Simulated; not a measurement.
# Ga15P16, r2SCAN: a self-consistent calculation at fixed positions

Program: an electronic-structure code (development build), plane waves with its own PAW datasets. The cell is a crystal's, with a point defect. It was generated, and needn't be a real material.

## Input

Lengths are in Å, energies in eV and positions fractional. Keys for the starting density, mixing and convergence are left out.

```yaml
crystal:
  lattice:
    - [-5.40379696, 5.40379696, 5.40379696]
    - [5.40379696, -5.40379696, 5.40379696]
    - [5.40379696, 5.40379696, -5.40379696]
  atoms:
    - { symbol: Ga, position: [0.0, 0.25, 0.75] }
    - { symbol: Ga, position: [0.0, 0.5, 0.5] }
    - { symbol: Ga, position: [0.0, 0.75, 0.25] }
    - { symbol: Ga, position: [0.25, 0.0, 0.75] }
    - { symbol: Ga, position: [0.25, 0.25, 0.5] }
    - { symbol: Ga, position: [0.25, 0.5, 0.25] }
    - { symbol: Ga, position: [0.25, 0.75, 0.0] }
    - { symbol: Ga, position: [0.5, 0.0, 0.5] }
    - { symbol: Ga, position: [0.5, 0.25, 0.25] }
    - { symbol: Ga, position: [0.5, 0.5, 0.0] }
    - { symbol: Ga, position: [0.5, 0.75, 0.75] }
    - { symbol: Ga, position: [0.75, 0.0, 0.25] }
    - { symbol: Ga, position: [0.75, 0.25, 0.0] }
    - { symbol: Ga, position: [0.75, 0.5, 0.75] }
    - { symbol: Ga, position: [0.75, 0.75, 0.5] }
    - { symbol: P, position: [0.25, 0.25, 0.25], spin: 0.75 }
    - { symbol: P, position: [0.25, 0.5, 0.0] }
    - { symbol: P, position: [0.25, 0.75, 0.75] }
    - { symbol: P, position: [0.25, 0.0, 0.5] }
    - { symbol: P, position: [0.5, 0.25, 0.0] }
    - { symbol: P, position: [0.5, 0.5, 0.75] }
    - { symbol: P, position: [0.5, 0.75, 0.5] }
    - { symbol: P, position: [0.5, 0.0, 0.25] }
    - { symbol: P, position: [0.75, 0.25, 0.75] }
    - { symbol: P, position: [0.75, 0.5, 0.5] }
    - { symbol: P, position: [0.75, 0.75, 0.25] }
    - { symbol: P, position: [0.75, 0.0, 0.0], spin: 0.75 }
    - { symbol: P, position: [0.0, 0.25, 0.5] }
    - { symbol: P, position: [0.0, 0.5, 0.25] }
    - { symbol: P, position: [0.0, 0.75, 0.0], spin: 0.75 }
    - { symbol: P, position: [0.0, 0.0, 0.75], spin: 0.75 }
kpoints:
  mp_grid: { grid: [3, 3, 3], shift: [0.0, 0.0, 0.0] }
magnetization:
  spin_polarized: true
scf:
  occupations: { method: fermi_dirac }
hamiltonian:
  pseudopotentials: { kind: paw }
  xc: r2scan
basis:
  ecutwfc: 500
```

## Result

- Free energy: -69012.6491 eV per cell, -2226.2145 eV per atom (its zero depends on the PAW datasets)
- Energy extrapolated to zero smearing: -69012.5762 eV per cell
- Valence electrons: 275
- k-points at the start of the run: 4
- Spin: collinear

Electrons near each atom are the smooth valence density's integral over a sphere (radii in Å: Ga 1.40, P 1.39). The spheres may overlap, only waves up to 11 Å⁻¹ are summed, and the values aren't ionic charges. The spin moments are the program's own, from other spheres that don't overlap.

| Atom | Electrons | Spin moment, μB |
|---|---|---|
| Ga 1 | 12.37 | 0.00 |
| Ga 2 | 12.38 | 0.01 |
| Ga 3 | 12.37 | 0.00 |
| Ga 4 | 12.37 | 0.00 |
| Ga 5 | 12.37 | 0.00 |
| Ga 6 | 12.37 | 0.00 |
| Ga 7 | 12.37 | 0.00 |
| Ga 8 | 12.38 | 0.01 |
| Ga 9 | 12.37 | 0.00 |
| Ga 10 | 12.38 | 0.01 |
| Ga 11 | 12.37 | 0.00 |
| Ga 12 | 12.37 | 0.00 |
| Ga 13 | 12.37 | 0.00 |
| Ga 14 | 12.37 | 0.00 |
| Ga 15 | 12.37 | 0.00 |
| P 16 | 4.48 | 0.22 |
| P 17 | 4.72 | 0.02 |
| P 18 | 4.72 | 0.02 |
| P 19 | 4.72 | 0.02 |
| P 20 | 4.72 | 0.02 |
| P 21 | 4.72 | 0.02 |
| P 22 | 4.72 | 0.02 |
| P 23 | 4.72 | 0.02 |
| P 24 | 4.72 | 0.02 |
| P 25 | 4.72 | 0.02 |
| P 26 | 4.72 | 0.02 |
| P 27 | 4.48 | 0.22 |
| P 28 | 4.72 | 0.02 |
| P 29 | 4.72 | 0.02 |
| P 30 | 4.48 | 0.22 |
| P 31 | 4.48 | 0.22 |

Long-wave Fourier components of the smooth valence density, as its integral over the cell times exp(-iG·r), in electrons:

| h k l | d, Å | Re | Im |
|---|---|---|---|
| 1 0 0 | 7.642 | -12.0 | 0.00 |
| 0 0 1 | 7.642 | -12.0 | 0.00 |
| 0 1 0 | 7.642 | -12.0 | 0.00 |
| 0 1 -1 | 7.642 | -12.0 | 0.00 |
| 1 0 -1 | 7.642 | -12.0 | 0.00 |
| 1 -1 0 | 7.642 | -12.0 | 0.00 |
| 1 1 -1 | 5.404 | -11.3 | 0.00 |
| 1 -1 1 | 5.404 | -11.3 | 0.00 |
| 1 -1 -1 | 5.404 | -11.3 | 0.00 |
| 0 1 1 | 4.412 | -10.6 | -0.01 |
| 0 1 -2 | 4.412 | -10.6 | -0.01 |
| 0 2 -1 | 4.412 | -10.6 | 0.01 |
| 1 0 1 | 4.412 | -10.6 | -0.01 |
| 1 1 0 | 4.412 | -10.6 | -0.01 |

This state isn't known to be the ground state.
